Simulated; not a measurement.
# SnTiO3, r2SCANh: a self-consistent calculation at fixed positions

Program: an electronic-structure code (development build), plane waves with its own PAW datasets. The cell is a known structure type with other elements put in, at an estimated volume. It was generated, and needn't be a real material.

## Input

Lengths are in Å, energies in eV and positions fractional. Keys for the starting density, mixing and convergence are left out.

```yaml
crystal:
  lattice:
    - [-3.73902902, 0.0, 0.0]
    - [0.0, -2.66080153, 2.66783459]
    - [0.0, 2.66080153, 2.66783459]
  atoms:
    - { symbol: Sn, position: [0.0, 0.0, 0.0] }
    - { symbol: Ti, position: [0.5, 0.5169, 0.5169], spin: 1.0 }
    - { symbol: O, position: [0.0, 0.401, 0.401] }
    - { symbol: O, position: [0.5, 0.9926, 0.5046] }
    - { symbol: O, position: [0.5, 0.5046, 0.9926] }
kpoints:
  mp_grid: { grid: [3, 3, 3], shift: [0, 0, 0] }
magnetization:
  spin_polarized: true
scf:
  occupations: { method: fermi_dirac }
hamiltonian:
  pseudopotentials: { kind: paw }
  xc: r2scanh
basis:
  ecutwfc: 500
```

## Result

The hybrid ran on the mesh above. Its free energy and density were then corrected to a 5×5×5 mesh, by adding the change that an r2SCAN run showed between the two meshes.

- Free energy: -10250.5053 eV per cell, -2050.1011 eV per atom (its zero depends on the PAW datasets)
- Valence electrons: 44
- k-points at the start of the run: 8
- Spin: collinear, with every site's spin moment under 0.01 μB

Electrons near each atom are the smooth valence density's integral over a sphere (radii in Å: Sn 1.40, Ti 1.40, O 0.95). The spheres may overlap, only waves up to 11 Å⁻¹ are summed, and the values aren't ionic charges.

| Atom | Electrons |
|---|---|
| Sn 1 | 12.13 |
| Ti 2 | 12.61 |
| O 3 | 5.83 |
| O 4 | 5.85 |
| O 5 | 5.85 |

Long-wave Fourier components of the smooth valence density, as the integral over the cell of the density times exp(-iG·r), in electrons:

| h k l | d, Å | Re | Im |
|---|---|---|---|
| 0 0 1 | 3.768 | -2.85 | -1.61 |
| 0 1 0 | 3.768 | -2.85 | -1.61 |
| 1 0 0 | 3.739 | -3.83 | 0.00 |
| 0 1 1 | 2.668 | 6.60 | 2.53 |
| 0 1 -1 | 2.661 | 9.63 | 0.00 |
| 1 0 1 | 2.654 | 10.3 | -3.40 |
| 1 0 -1 | 2.654 | 10.3 | 3.40 |
| 1 1 0 | 2.654 | 10.3 | -3.40 |
| 1 -1 0 | 2.654 | 10.3 | 3.40 |
| 1 1 1 | 2.172 | 8.63 | 4.58 |
| 1 -1 -1 | 2.172 | 8.63 | -4.58 |
| 1 1 -1 | 2.168 | 10.8 | 0.00 |
| 1 -1 1 | 2.168 | 10.8 | 0.00 |
| 0 0 2 | 1.884 | 15.6 | 1.92 |

This state isn't known to be the ground state. A hybrid can settle in a wrong state on a partly filled d or f shell, so these values are doubtful.
